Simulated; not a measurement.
# Al2Si2Na2, PBE: a self-consistent calculation at fixed positions

Program: an electronic-structure code (development build), plane waves with its own PAW datasets. The cell is strained, with displaced atoms. It was generated, and needn't be a real material.

## Input

Lengths are in Å, energies in eV and positions fractional. Keys for the starting density, mixing and convergence are left out.

```yaml
crystal:
  lattice:
    - [4.150555, 0.101534, 0.109794]
    - [0.101534, 4.068142, -0.113277]
    - [0.195929, -0.202145, 7.338295]
  atoms:
    - { symbol: Al, position: [0.757797, 0.239364, 0.002223] }
    - { symbol: Al, position: [0.241977, 0.801167, 0.031818] }
    - { symbol: Si, position: [0.218277, 0.206245, 0.238116] }
    - { symbol: Si, position: [0.750191, 0.760509, 0.780486] }
    - { symbol: Na, position: [0.198624, 0.251177, 0.626484] }
    - { symbol: Na, position: [0.712386, 0.764052, 0.39603] }
kpoints:
  mp_grid: { grid: [4, 5, 3], shift: [0.0, 0.5, 0.5] }
magnetization:
  spin_polarized: false
scf:
  occupations: { method: fermi_dirac }
  lower_state_search: "off"
hamiltonian:
  pseudopotentials: { kind: paw }
  xc: pbe
basis:
  ecutwfc: 420
```

## Result

- Free energy: -5318.8478 eV per cell, -886.4746 eV per atom (its zero depends on the PAW datasets)
- Energy extrapolated to zero smearing: -5318.8196 eV per cell
- Valence electrons: 32
- k-points at the start of the run: 31
- Spin: not polarised

Electrons near each atom are the smooth valence density's integral over a sphere (radii in Å: Al 1.40, Si 1.40, Na 1.40). The spheres may overlap, only waves up to 11 Å⁻¹ are summed, and the values aren't ionic charges.

| Atom | Electrons |
|---|---|
| Al 1 | 2.09 |
| Al 2 | 2.23 |
| Si 3 | 3.41 |
| Si 4 | 3.24 |
| Na 5 | 8.33 |
| Na 6 | 8.32 |

Long-wave Fourier components of the smooth valence density, as the integral over the cell of the density times exp(-iG·r), in electrons:

| h k l | d, Å | Re | Im |
|---|---|---|---|
| 0 0 1 | 7.322 | -7.06 | 0.35 |
| 1 0 0 | 4.142 | 1.22 | 0.20 |
| 0 1 0 | 4.059 | 1.81 | -0.03 |
| 1 0 1 | 3.693 | 5.16 | 1.74 |
| 0 0 2 | 3.661 | 0.11 | -0.24 |
| 0 1 -1 | 3.640 | -6.15 | 0.37 |
| 1 0 -1 | 3.523 | -5.70 | -2.84 |
| 0 1 1 | 3.467 | 6.29 | -1.35 |
| 1 1 0 | 2.977 | -14.0 | -3.63 |
| 1 -1 0 | 2.827 | 13.4 | 4.04 |
| 1 0 2 | 2.821 | -13.4 | -1.71 |
| 0 1 -2 | 2.800 | 13.0 | 1.30 |
| 1 1 -1 | 2.760 | 9.40 | 2.66 |
| 1 1 1 | 2.756 | 10.1 | 1.39 |

This state isn't known to be the ground state.
